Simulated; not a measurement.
# Sn6Mn6Sc, r2SCAN: a self-consistent calculation at fixed positions

Program: an electronic-structure code (development build), plane waves with its own PAW datasets. The cell is a known structure type with other elements put in, then strained and with its atoms displaced. It was generated, and needn't be a real material.

## Input

Lengths are in Å, energies in eV and positions fractional. Keys for the starting density, mixing and convergence are left out.

```yaml
crystal:
  lattice:
    - [5.486952, -0.028301, 0.083409]
    - [-2.767985, 4.76114, -0.134769]
    - [0.130519, -0.168158, 8.493649]
  atoms:
    - { symbol: Sn, position: [0.977348, 0.00436, 0.167235] }
    - { symbol: Sn, position: [0.031877, 0.051033, 0.840262] }
    - { symbol: Mn, position: [0.542689, 0.020844, 0.258557] }
    - { symbol: Mn, position: [0.487462, 0.466434, 0.254402] }
    - { symbol: Mn, position: [0.01521, 0.492982, 0.25451] }
    - { symbol: Mn, position: [0.035263, 0.550743, 0.724437] }
    - { symbol: Mn, position: [0.492725, 0.483677, 0.758488] }
    - { symbol: Mn, position: [0.530503, 0.004413, 0.739706] }
    - { symbol: Sc, position: [0.047109, 0.055423, 0.485666] }
    - { symbol: Sn, position: [0.324901, 0.622747, 0.014261] }
    - { symbol: Sn, position: [0.690415, 0.352574, 0.005542] }
    - { symbol: Sn, position: [0.289953, 0.667433, 0.484955] }
    - { symbol: Sn, position: [0.649694, 0.312908, 0.500374] }
kpoints:
  mp_grid: { grid: [4, 4, 2], shift: [0.5, 0.5, 0.5] }
magnetization:
  spin_polarized: false
scf:
  occupations: { method: gaussian, width: 0.0854 }
  lower_state_search: "off"
hamiltonian:
  pseudopotentials: { kind: paw }
  xc: r2scan
basis:
  ecutwfc: 500
```

## Result

- Free energy: -61788.8222 eV per cell, -4752.9863 eV per atom (its zero depends on the PAW datasets)
- Energy extrapolated to zero smearing: -61788.7639 eV per cell
- Valence electrons: 185
- k-points at the start of the run: 16
- Spin: not polarised

Electrons near each atom are the smooth valence density's integral over a sphere (radii in Å: Sn 1.40, Mn 1.40, Sc 1.40). The spheres may overlap, only waves up to 11 Å⁻¹ are summed, and the values aren't ionic charges.

| Atom | Electrons |
|---|---|
| Sn 1 | 12.50 |
| Sn 2 | 12.42 |
| Mn 3 | 14.80 |
| Mn 4 | 14.74 |
| Mn 5 | 14.92 |
| Mn 6 | 14.66 |
| Mn 7 | 14.63 |
| Mn 8 | 14.54 |
| Sc 9 | 9.51 |
| Sn 10 | 12.50 |
| Sn 11 | 12.47 |
| Sn 12 | 12.75 |
| Sn 13 | 12.68 |

Long-wave Fourier components of the smooth valence density, as its integral over the cell times exp(-iG·r), in electrons:

| h k l | d, Å | Re | Im |
|---|---|---|---|
| 0 0 1 | 8.486 | -0.72 | -4.23 |
| 1 -1 0 | 4.768 | -17.7 | 5.00 |
| 0 1 0 | 4.744 | -19.5 | -11.0 |
| 1 0 0 | 4.729 | -13.7 | -4.26 |
| 0 0 2 | 4.243 | -34.0 | -0.24 |
| 1 -1 1 | 4.241 | 14.6 | 4.27 |
| 0 1 -1 | 4.212 | 2.42 | -0.76 |
| 1 0 1 | 4.143 | 5.29 | 3.28 |
| 1 0 -1 | 4.120 | -1.38 | 4.96 |
| 1 -1 -1 | 4.077 | 7.52 | 3.17 |
| 0 1 1 | 4.074 | -4.51 | 0.52 |
| 1 -1 2 | 3.245 | 1.58 | 2.87 |
| 0 1 -2 | 3.226 | -3.32 | -2.65 |
| 1 0 2 | 3.169 | 8.97 | -5.16 |

This state isn't known to be the ground state.
